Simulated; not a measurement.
# S7P2Cd2, PBE: a self-consistent calculation at fixed positions

Program: an electronic-structure code (development build), plane waves with its own PAW datasets. The cell is a known structure type with other elements put in, then strained and with its atoms displaced. It was generated, and needn't be a real material.

## Input

Lengths are in Å, energies in eV and positions fractional. Keys for the starting density, mixing and convergence are left out.

```yaml
crystal:
  lattice:
    - [-0.021564, 5.859951, 0.043263]
    - [5.305426, -2.950121, -0.09519]
    - [1.997436, -0.06582, -8.109555]
  atoms:
    - { symbol: S, position: [0.85837, 0.106597, 0.791134] }
    - { symbol: S, position: [0.711666, 0.937743, 0.247079] }
    - { symbol: S, position: [0.615387, 0.508851, 0.648702] }
    - { symbol: S, position: [0.149954, 0.496157, 0.35819] }
    - { symbol: P, position: [0.900179, 0.862574, 0.747189] }
    - { symbol: P, position: [0.101248, 0.189506, 0.320038] }
    - { symbol: Cd, position: [0.237611, 0.39573, 0.794222] }
    - { symbol: Cd, position: [0.765419, 0.56567, 0.226482] }
    - { symbol: S, position: [0.076156, 0.794872, 0.890233] }
    - { symbol: S, position: [0.335067, 0.215176, 0.100759] }
    - { symbol: S, position: [0.259037, 0.021141, 0.481408] }
kpoints:
  mp_grid: { grid: [4, 4, 3], shift: [0.0, 0.5, 0.5] }
magnetization:
  spin_polarized: false
scf:
  occupations: { method: gaussian, width: 0.0814 }
  lower_state_search: "off"
hamiltonian:
  pseudopotentials: { kind: paw }
  xc: pbe
basis:
  ecutwfc: 420
```

## Result

- Free energy: -24330.8623 eV per cell, -2211.8966 eV per atom (its zero depends on the PAW datasets)
- Energy extrapolated to zero smearing: -24330.8623 eV per cell
- Valence electrons: 92
- k-points at the start of the run: 24
- Spin: not polarised

Electrons near each atom are the smooth valence density's integral over a sphere (radii in Å: S 1.32, P 1.39, Cd 1.40). The spheres may overlap, only waves up to 11 Å⁻¹ are summed, and the values aren't ionic charges.

| Atom | Electrons |
|---|---|
| S 1 | 6.20 |
| S 2 | 5.29 |
| S 3 | 5.33 |
| S 4 | 5.64 |
| P 5 | 6.35 |
| P 6 | 5.66 |
| Cd 7 | 19.17 |
| Cd 8 | 18.60 |
| S 9 | 5.93 |
| S 10 | 5.27 |
| S 11 | 5.41 |

Long-wave Fourier components of the smooth valence density, as its integral over the cell times exp(-iG·r), in electrons:

| h k l | d, Å | Re | Im |
|---|---|---|---|
| 0 0 1 | 8.080 | 4.03 | -0.60 |
| 0 1 0 | 5.123 | -20.2 | -5.76 |
| 1 -1 0 | 5.095 | 25.3 | -3.07 |
| 1 0 0 | 5.078 | 10.8 | -3.18 |
| 0 1 1 | 4.926 | 7.37 | 1.27 |
| 1 -1 -1 | 4.606 | 24.3 | -5.91 |
| 1 0 1 | 4.536 | 25.0 | 2.51 |
| 1 0 -1 | 4.097 | -20.9 | -2.86 |
| 1 -1 1 | 4.064 | -17.5 | 5.39 |
| 0 0 2 | 4.040 | -36.2 | 8.49 |
| 0 1 -1 | 3.904 | -12.7 | -3.13 |
| 0 1 2 | 3.652 | 24.2 | 1.86 |
| 1 -1 -2 | 3.403 | 1.08 | -4.68 |
| 1 0 2 | 3.351 | 9.72 | -0.53 |

This state isn't known to be the ground state.
